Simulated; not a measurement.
# Ag6TeCs2, r2SCAN: a self-consistent calculation at fixed positions

Program: an electronic-structure code (development build), plane waves with its own PAW datasets. The cell is a known structure type with other elements put in, at an estimated volume, with no exact symmetry. It was generated, and needn't be a real material.

## Input

Lengths are in Å, energies in eV and positions fractional. Keys for the starting density, mixing and convergence are left out.

```yaml
crystal:
  lattice:
    - [0.1278981, 5.03023436, 5.11486548]
    - [5.04348657, 0.21834458, 5.024419]
    - [5.21515956, 5.11146187, 0.04667159]
  atoms:
    - { symbol: Ag, position: [0.743618, 0.232669, 0.258602] }
    - { symbol: Ag, position: [0.266076, 0.724145, 0.244133] }
    - { symbol: Ag, position: [0.234057, 0.758493, 0.748677] }
    - { symbol: Ag, position: [0.765936, 0.244908, 0.730454] }
    - { symbol: Ag, position: [0.257382, 0.247978, 0.729042] }
    - { symbol: Ag, position: [0.744323, 0.754817, 0.244246] }
    - { symbol: Te, position: [0.014039, 0.973171, 0.001469] }
    - { symbol: Cs, position: [0.237295, 0.284858, 0.239512] }
    - { symbol: Cs, position: [0.751298, 0.754414, 0.75557] }
kpoints:
  mp_grid: { grid: [3, 3, 3], shift: [0.5, 0.0, 0.5] }
magnetization:
  spin_polarized: false
scf:
  occupations: { method: fermi_dirac }
  lower_state_search: "off"
hamiltonian:
  pseudopotentials: { kind: paw }
  xc: r2scan
basis:
  ecutwfc: 500
```

## Result

- Free energy: -63985.2923 eV per cell, -7109.4769 eV per atom (its zero depends on the PAW datasets)
- Energy extrapolated to zero smearing: -63985.2281 eV per cell
- Valence electrons: 148
- k-points at the start of the run: 14
- Spin: not polarised

Electrons near each atom are the smooth valence density's integral over a sphere (radii in Å: Ag 1.40, Te 1.40, Cs 1.40). The spheres may overlap, only waves up to 11 Å⁻¹ are summed, and the values aren't ionic charges.

| Atom | Electrons |
|---|---|
| Ag 1 | 18.02 |
| Ag 2 | 18.10 |
| Ag 3 | 18.15 |
| Ag 4 | 18.03 |
| Ag 5 | 18.02 |
| Ag 6 | 18.09 |
| Te 7 | 14.59 |
| Cs 8 | 6.72 |
| Cs 9 | 6.71 |

Long-wave Fourier components of the smooth valence density, as its integral over the cell times exp(-iG·r), in electrons:

| h k l | d, Å | Re | Im |
|---|---|---|---|
| 1 1 1 | 5.952 | 15.9 | 1.12 |
| 0 0 1 | 5.877 | 10.0 | -0.35 |
| 1 0 0 | 5.752 | 13.5 | -1.07 |
| 0 1 0 | 5.614 | 13.1 | 2.20 |
| 0 1 1 | 5.058 | 33.1 | 11.3 |
| 1 1 0 | 5.045 | 33.6 | 5.59 |
| 1 0 1 | 4.954 | 33.6 | 2.89 |
| 1 1 2 | 3.650 | -9.46 | -1.36 |
| 1 0 -1 | 3.590 | -9.59 | -5.89 |
| 2 1 1 | 3.585 | -9.71 | 2.48 |
| 1 2 1 | 3.554 | -10.1 | 1.29 |
| 0 1 -1 | 3.486 | -9.77 | 4.33 |
| 1 -1 0 | 3.438 | -9.32 | 2.86 |
| 0 1 2 | 3.096 | 5.47 | 0.89 |

This state isn't known to be the ground state.
